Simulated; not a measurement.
# F6CdTi, PBE: a self-consistent calculation at fixed positions

Program: an electronic-structure code (development build), plane waves with its own PAW datasets. The cell is strained, with displaced atoms. It was generated, and needn't be a real material.

## Input

Lengths are in Å, energies in eV and positions fractional. Keys for the starting density, mixing and convergence are left out.

```yaml
crystal:
  lattice:
    - [5.431038, 0.091703, 0.073934]
    - [-2.636101, 4.471299, -0.010378]
    - [-2.623802, 1.486958, 4.775593]
  atoms:
    - { symbol: F, position: [0.38239, 0.986333, 0.209253] }
    - { symbol: F, position: [0.097934, 0.224458, 0.206853] }
    - { symbol: F, position: [0.782159, 0.599253, 0.197413] }
    - { symbol: F, position: [0.562819, 0.048232, 0.761431] }
    - { symbol: F, position: [0.958849, 0.789769, 0.780064] }
    - { symbol: F, position: [0.231708, 0.388829, 0.786171] }
    - { symbol: Cd, position: [0.003518, 0.005896, 0.956105] }
    - { symbol: Ti, position: [0.555718, 0.520165, 0.482445] }
kpoints:
  mp_grid: { grid: [4, 4, 4], shift: [0.0, 0.5, 0.5] }
magnetization:
  spin_polarized: false
scf:
  occupations: { method: fermi_dirac }
  lower_state_search: "off"
hamiltonian:
  pseudopotentials: { kind: paw }
  xc: pbe
basis:
  ecutwfc: 420
```

## Result

- Free energy: -15599.4826 eV per cell, -1949.9353 eV per atom (its zero depends on the PAW datasets)
- Energy extrapolated to zero smearing: -15599.4040 eV per cell
- Valence electrons: 74
- k-points at the start of the run: 32
- Spin: not polarised

Electrons near each atom are the smooth valence density's integral over a sphere (radii in Å: F 0.96, Cd 1.40, Ti 1.40). The spheres may overlap, only waves up to 11 Å⁻¹ are summed, and the values aren't ionic charges.

| Atom | Electrons |
|---|---|
| F 1 | 6.69 |
| F 2 | 6.67 |
| F 3 | 6.65 |
| F 4 | 6.61 |
| F 5 | 6.87 |
| F 6 | 6.75 |
| Cd 7 | 20.50 |
| Ti 8 | 10.04 |

Long-wave Fourier components of the smooth valence density, as the integral over the cell of the density times exp(-iG·r), in electrons:

| h k l | d, Å | Re | Im |
|---|---|---|---|
| 0 0 1 | 4.802 | 15.5 | 3.96 |
| 1 0 0 | 4.528 | 10.6 | -1.37 |
| 1 -1 -1 | 4.346 | 14.1 | -0.99 |
| 0 1 0 | 4.295 | 12.3 | -1.41 |
| 1 0 -1 | 3.898 | 23.1 | -8.35 |
| 1 -1 0 | 3.897 | 25.4 | -6.20 |
| 0 1 1 | 3.844 | 20.7 | 3.78 |
| 1 0 1 | 2.905 | 20.9 | 0.23 |
| 1 -1 -2 | 2.808 | 18.9 | -6.56 |
| 0 1 -1 | 2.801 | 20.3 | -6.20 |
| 2 -1 -1 | 2.714 | 7.12 | -9.14 |
| 1 1 0 | 2.671 | 0.97 | -3.55 |
| 1 -2 -1 | 2.595 | 3.12 | -1.80 |
| 1 -1 1 | 2.458 | 2.38 | 1.70 |

This state isn't known to be the ground state.
